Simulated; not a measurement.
# Ta2Cu4Se6, PBE: a self-consistent calculation at fixed positions

Program: an electronic-structure code (development build), plane waves with its own PAW datasets. The cell is a known structure type with other elements put in, then strained and with its atoms displaced. It was generated, and needn't be a real material.

## Input

Lengths are in Å, energies in eV and positions fractional. Keys for the starting density, mixing and convergence are left out.

```yaml
crystal:
  lattice:
    - [0.001012, 3.733127, -0.020095]
    - [9.370917, -1.864043, -0.042038]
    - [0.721867, 0.035828, -6.638139]
  atoms:
    - { symbol: Ta, position: [0.338765, 0.708893, 0.069891] }
    - { symbol: Ta, position: [0.643981, 0.28915, 0.95038] }
    - { symbol: Cu, position: [0.268611, 0.576343, 0.434278] }
    - { symbol: Cu, position: [0.706527, 0.423469, 0.568528] }
    - { symbol: Se, position: [0.261165, 0.490765, 0.799067] }
    - { symbol: Se, position: [0.737587, 0.502743, 0.210082] }
    - { symbol: Cu, position: [0.031718, 0.086538, 0.842036] }
    - { symbol: Cu, position: [0.951488, 0.920578, 0.150257] }
    - { symbol: Se, position: [0.413003, 0.842263, 0.361464] }
    - { symbol: Se, position: [0.597966, 0.161732, 0.628576] }
    - { symbol: Se, position: [0.092992, 0.180203, 0.164272] }
    - { symbol: Se, position: [0.911531, 0.820764, 0.828351] }
kpoints:
  mp_grid: { grid: [5, 2, 3], shift: [0.5, 0.5, 0.5] }
magnetization:
  spin_polarized: false
scf:
  occupations: { method: fermi_dirac }
  lower_state_search: "off"
hamiltonian:
  pseudopotentials: { kind: paw }
  xc: pbe
basis:
  ecutwfc: 420
```

## Result

- Free energy: -79183.9866 eV per cell, -6598.6655 eV per atom (its zero depends on the PAW datasets)
- Energy extrapolated to zero smearing: -79183.8889 eV per cell
- Valence electrons: 198
- k-points at the start of the run: 15
- Spin: not polarised

Electrons near each atom are the smooth valence density's integral over a sphere (radii in Å: Ta 1.40, Cu 1.40, Se 1.40). The spheres may overlap, only waves up to 11 Å⁻¹ are summed, and the values aren't ionic charges.

| Atom | Electrons |
|---|---|
| Ta 1 | 11.21 |
| Ta 2 | 11.23 |
| Cu 3 | 18.80 |
| Cu 4 | 18.81 |
| Se 5 | 15.20 |
| Se 6 | 15.21 |
| Cu 7 | 18.85 |
| Cu 8 | 18.85 |
| Se 9 | 15.22 |
| Se 10 | 15.16 |
| Se 11 | 15.31 |
| Se 12 | 15.18 |

Long-wave Fourier components of the smooth valence density, as its integral over the cell times exp(-iG·r), in electrons:

| h k l | d, Å | Re | Im |
|---|---|---|---|
| 0 1 0 | 9.311 | -7.69 | -1.64 |
| 0 0 1 | 6.634 | 11.1 | -1.00 |
| 0 1 1 | 5.718 | 53.5 | -0.48 |
| 0 1 -1 | 5.134 | 4.04 | -0.68 |
| 0 2 0 | 4.655 | 17.9 | 0.53 |
| 0 2 1 | 4.032 | -8.19 | 0.23 |
| 1 -1 0 | 3.661 | 12.2 | 1.30 |
| 1 0 0 | 3.660 | 13.6 | 1.03 |
| 0 2 -1 | 3.622 | -21.6 | 0.96 |
| 0 0 2 | 3.317 | -14.0 | -1.79 |
| 1 0 1 | 3.250 | 27.5 | 0.83 |
| 0 1 2 | 3.243 | -40.0 | -3.01 |
| 1 -1 -1 | 3.221 | 34.7 | -0.64 |
| 1 -2 0 | 3.200 | 44.9 | 4.35 |

This state isn't known to be the ground state.
